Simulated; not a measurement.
# F6Bi2Co, BLYP: a self-consistent calculation at fixed positions

Program: an electronic-structure code (development build), plane waves with its own PAW datasets. The cell is a known structure type with other elements put in, at an estimated volume. It was generated, and needn't be a real material.

## Input

Lengths are in Å, energies in eV and positions fractional. Keys for the starting density, mixing and convergence are left out.

```yaml
crystal:
  lattice:
    - [0.0, 3.998702, 3.998702]
    - [3.998702, 0.0, 3.998702]
    - [3.998702, 3.998702, 0.0]
  atoms:
    - { symbol: F, position: [0.805, 0.195, 0.195] }
    - { symbol: F, position: [0.195, 0.805, 0.195] }
    - { symbol: F, position: [0.195, 0.805, 0.805] }
    - { symbol: F, position: [0.805, 0.195, 0.805] }
    - { symbol: F, position: [0.195, 0.195, 0.805] }
    - { symbol: F, position: [0.805, 0.805, 0.195] }
    - { symbol: Bi, position: [0.25, 0.25, 0.25] }
    - { symbol: Bi, position: [0.75, 0.75, 0.75] }
    - { symbol: Co, position: [0.0, 0.0, 0.0] }
kpoints:
  mp_grid: { grid: [4, 4, 4], shift: [0.0, 0.0, 0.0] }
magnetization:
  spin_polarized: false
scf:
  occupations: { method: methfessel_paxton, width: 0.0326 }
  lower_state_search: "off"
hamiltonian:
  pseudopotentials: { kind: paw }
  xc: blyp
basis:
  ecutwfc: 420
```

## Result

- Free energy: -34838.3406 eV per cell, -3870.9267 eV per atom (its zero depends on the PAW datasets)
- Energy extrapolated to zero smearing: -34838.3405 eV per cell
- Valence electrons: 89
- k-points at the start of the run: 8
- Spin: not polarised

Electrons near each atom are the smooth valence density's integral over a sphere (radii in Å: F 0.96, Bi 1.40, Co 1.39). The spheres may overlap, only waves up to 11 Å⁻¹ are summed, and the values aren't ionic charges.

| Atom | Electrons |
|---|---|
| F 1 | 6.94 |
| F 2 | 6.94 |
| F 3 | 6.94 |
| F 4 | 6.94 |
| F 5 | 6.94 |
| F 6 | 6.94 |
| Bi 7 | 12.51 |
| Bi 8 | 12.51 |
| Co 9 | 25.23 |

Long-wave Fourier components of the smooth valence density, as its integral over the cell times exp(-iG·r), in electrons:

| h k l | d, Å | Re | Im |
|---|---|---|---|
| 0 0 1 | 4.617 | 27.3 | 0.00 |
| 0 1 0 | 4.617 | 27.3 | 0.00 |
| 1 0 0 | 4.617 | 27.3 | 0.00 |
| 1 1 1 | 4.617 | 27.3 | 0.00 |
| 0 1 1 | 3.999 | 8.94 | 0.00 |
| 1 0 1 | 3.999 | 8.94 | 0.00 |
| 1 1 0 | 3.999 | 8.94 | 0.00 |
| 0 1 -1 | 2.828 | 21.0 | 0.00 |
| 1 0 -1 | 2.828 | 21.0 | 0.00 |
| 1 1 2 | 2.828 | 21.0 | 0.00 |
| 1 2 1 | 2.828 | 21.0 | 0.00 |
| 1 -1 0 | 2.828 | 21.0 | 0.00 |
| 2 1 1 | 2.828 | 21.0 | 0.00 |
| 0 1 2 | 2.411 | 9.24 | 0.00 |

This state isn't known to be the ground state.
